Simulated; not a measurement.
# Pd2Br6C2H4, a composed functional: a self-consistent calculation at fixed positions

Program: an electronic-structure code (development build), plane waves with its own PAW datasets. The cell is a known structure type with other elements put in, at an estimated volume. It was generated, and needn't be a real material.

## Input

Lengths are in Å, energies in eV and positions fractional. Keys for the starting density, mixing and convergence are left out.

```yaml
crystal:
  lattice:
    - [4.251975, 0.0, 0.0]
    - [0.0, 7.751951, 0.0]
    - [-1.935018, 0.0, 9.258352]
  atoms:
    - { symbol: Pd, position: [0.5, 0.5, 0.5] }
    - { symbol: Pd, position: [0.5, 0.0, 0.5] }
    - { symbol: Br, position: [0.106, 0.75, 0.4409] }
    - { symbol: Br, position: [0.894, 0.25, 0.5591] }
    - { symbol: Br, position: [0.4246, 0.4397, 0.2293] }
    - { symbol: Br, position: [0.5754, 0.9397, 0.7707] }
    - { symbol: Br, position: [0.5754, 0.5603, 0.7707] }
    - { symbol: Br, position: [0.4246, 0.0603, 0.2293] }
    - { symbol: C, position: [0.4161, 0.25, 0.1517] }
    - { symbol: C, position: [0.5839, 0.75, 0.8483] }
    - { symbol: H, position: [0.399762, 0.25, 0.002705] }
    - { symbol: H, position: [0.600238, 0.75, 0.997295] }
    - { symbol: H, position: [0.048, 0.75, 0.317] }
    - { symbol: H, position: [0.952, 0.25, 0.683] }
kpoints:
  mp_grid: { grid: [4, 3, 2], shift: [0.5, 0.5, 0.5] }
magnetization:
  spin_polarized: false
scf:
  occupations: { method: fermi_dirac, width: 0.0878 }
  lower_state_search: "off"
hamiltonian:
  pseudopotentials: { kind: paw }
  xc: { exchange: r2scan, correlation: pbe }
basis:
  ecutwfc: 500
```

## Result

- Free energy: -31276.6457 eV per cell, -2234.0461 eV per atom (its zero depends on the PAW datasets)
- Energy extrapolated to zero smearing: -31276.5609 eV per cell
- Valence electrons: 90
- k-points at the start of the run: 8
- Spin: not polarised

Electrons near each atom are the smooth valence density's integral over a sphere (radii in Å: Pd 1.40, Br 1.40, C 1.06, H 0.66). The spheres may overlap, only waves up to 11 Å⁻¹ are summed, and the values aren't ionic charges.

| Atom | Electrons |
|---|---|
| Pd 1 | 17.37 |
| Pd 2 | 17.37 |
| Br 3 | 6.61 |
| Br 4 | 6.61 |
| Br 5 | 6.72 |
| Br 6 | 6.72 |
| Br 7 | 6.72 |
| Br 8 | 6.72 |
| C 9 | 4.47 |
| C 10 | 4.47 |
| H 11 | 0.60 |
| H 12 | 0.60 |
| H 13 | 1.04 |
| H 14 | 1.04 |

Long-wave Fourier components of the smooth valence density, as its integral over the cell times exp(-iG·r), in electrons:

| h k l | d, Å | Re | Im |
|---|---|---|---|
| 0 0 1 | 9.258 | -37.4 | 0.00 |
| 0 1 1 | 5.944 | -8.31 | 0.00 |
| 0 1 -1 | 5.944 | 8.31 | 0.00 |
| 0 0 2 | 4.629 | 17.3 | 0.00 |
| 1 0 0 | 4.162 | -42.0 | 0.00 |
| 1 0 -1 | 4.125 | 27.9 | 0.00 |
| 0 1 2 | 3.974 | -14.0 | 0.00 |
| 0 1 -2 | 3.974 | 14.0 | 0.00 |
| 0 2 0 | 3.876 | 23.0 | 0.00 |
| 1 1 0 | 3.667 | -1.19 | 0.00 |
| 1 -1 0 | 3.667 | 1.19 | 0.00 |
| 1 1 -1 | 3.641 | -19.2 | 0.00 |
| 1 -1 -1 | 3.641 | 19.2 | 0.00 |
| 0 2 1 | 3.575 | -22.4 | 0.00 |

This state isn't known to be the ground state.
